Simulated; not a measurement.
# WOCl4, r2SCAN: a self-consistent calculation at fixed positions

Program: an electronic-structure code (development build), plane waves with its own PAW datasets. The cell is strained, with displaced atoms. It was generated, and needn't be a real material.

## Input

Lengths are in Å, energies in eV and positions fractional. Keys for the starting density, mixing and convergence are left out.

```yaml
crystal:
  lattice:
    - [-0.009871, 0.009331, 4.033156]
    - [4.326246, -4.292551, 1.996199]
    - [4.324588, 4.281021, -2.017151]
  atoms:
    - { symbol: W, position: [0.977154, 0.015926, 0.96316] }
    - { symbol: O, position: [0.511684, 0.999153, 0.00596] }
    - { symbol: Cl, position: [0.318785, 0.82637, 0.319212] }
    - { symbol: Cl, position: [0.140867, 0.687126, 0.771889] }
    - { symbol: Cl, position: [0.835599, 0.188985, 0.664326] }
    - { symbol: Cl, position: [0.047048, 0.292203, 0.193775] }
kpoints:
  mp_grid: { grid: [5, 3, 3], shift: [0.0, 0.5, 0.5] }
magnetization:
  spin_polarized: false
scf:
  occupations: { method: fermi_dirac, width: 0.0384 }
  lower_state_search: "off"
hamiltonian:
  pseudopotentials: { kind: paw }
  xc: r2scan
basis:
  ecutwfc: 500
```

## Result

- Free energy: -15303.9249 eV per cell, -2550.6542 eV per atom (its zero depends on the PAW datasets)
- Energy extrapolated to zero smearing: -15303.9249 eV per cell
- Valence electrons: 48
- k-points at the start of the run: 23
- Spin: not polarised

Electrons near each atom are the smooth valence density's integral over a sphere (radii in Å: W 1.40, O 0.95, Cl 1.28). The spheres may overlap, only waves up to 11 Å⁻¹ are summed, and the values aren't ionic charges.

| Atom | Electrons |
|---|---|
| W 1 | 12.55 |
| O 2 | 5.65 |
| Cl 3 | 6.19 |
| Cl 4 | 6.19 |
| Cl 5 | 6.33 |
| Cl 6 | 6.27 |

Long-wave Fourier components of the smooth valence density, as the integral over the cell of the density times exp(-iG·r), in electrons:

| h k l | d, Å | Re | Im |
|---|---|---|---|
| 0 1 0 | 6.101 | 18.1 | -1.39 |
| 0 0 1 | 6.085 | 14.1 | 2.29 |
| 0 1 1 | 4.325 | 11.0 | -0.74 |
| 0 1 -1 | 4.291 | 12.6 | -2.33 |
| 1 0 -1 | 3.662 | 9.73 | -4.14 |
| 1 0 0 | 3.657 | 10.9 | -3.33 |
| 1 1 0 | 3.649 | 10.3 | -3.30 |
| 1 1 -1 | 3.644 | 9.45 | -5.83 |
| 0 2 0 | 3.050 | 1.35 | -1.74 |
| 0 0 2 | 3.042 | 0.68 | 1.22 |
| 1 -1 -1 | 2.800 | 2.62 | 1.94 |
| 1 -1 0 | 2.793 | -5.63 | 6.40 |
| 1 0 -2 | 2.791 | -6.64 | 5.19 |
| 1 1 1 | 2.785 | -7.56 | 6.74 |

This state isn't known to be the ground state.
